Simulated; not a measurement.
# NaO, PBE: a self-consistent calculation at fixed positions

Program: an electronic-structure code (development build), plane waves with its own PAW datasets. The system is an isolated atom, molecule or cluster in a periodic box.

## Input

Lengths are in Å, energies in eV and positions fractional. Keys for the starting density, mixing and convergence are left out.

```yaml
crystal:
  lattice:
    - [10.608782, 0.0, 0.0]
    - [0.0, 6.663103, 0.0]
    - [0.0, 0.0, 7.701172]
  atoms:
    - { symbol: Na, position: [0.513021, 0.977308, 0.558468] }
    - { symbol: O, position: [0.392093, 0.096552, 0.780993] }
kpoints:
  mp_grid: { grid: [1, 1, 1], shift: [0.0, 0.0, 0.0] }
magnetization:
  spin_polarized: false
scf:
  occupations: { method: fermi_dirac }
  lower_state_search: "off"
hamiltonian:
  pseudopotentials: { kind: paw }
  xc: pbe
basis:
  ecutwfc: 420
```

## Result

- Free energy: -2049.7170 eV per cell, -1024.8585 eV per atom (its zero depends on the PAW datasets)
- Energy extrapolated to zero smearing: -2049.5910 eV per cell
- Valence electrons: 15
- k-points at the start of the run: 1
- Spin: not polarised

Electrons near each atom are the smooth valence density's integral over a sphere (radii in Å: Na 1.40, O 0.95). The spheres may overlap, only waves up to 11 Å⁻¹ are summed, and the values aren't ionic charges.

| Atom | Electrons |
|---|---|
| Na 1 | 8.17 |
| O 2 | 5.28 |

Long-wave Fourier components of the smooth valence density, as its integral over the cell times exp(-iG·r), in electrons:

| h k l | d, Å | Re | Im |
|---|---|---|---|
| 1 0 0 | 10.609 | -13.1 | -3.41 |
| 0 0 1 | 7.701 | -6.21 | 9.07 |
| 0 1 0 | 6.663 | 12.8 | -2.40 |
| 1 0 1 | 6.232 | 9.83 | -8.77 |
| 1 0 -1 | 6.232 | 2.87 | 6.19 |
| 1 1 0 | 5.643 | -13.6 | -0.87 |
| 1 -1 0 | 5.643 | -9.23 | -3.98 |
| 2 0 0 | 5.304 | 8.84 | 4.44 |
| 0 1 1 | 5.039 | -3.30 | 5.76 |
| 0 1 -1 | 5.039 | -8.93 | -8.96 |
| 1 1 1 | 4.552 | 6.45 | -7.78 |
| 1 1 -1 | 4.552 | 5.37 | 8.47 |
| 1 -1 1 | 4.552 | 11.1 | -6.74 |
| 1 -1 -1 | 4.552 | 1.88 | 1.71 |

This state isn't known to be the ground state.
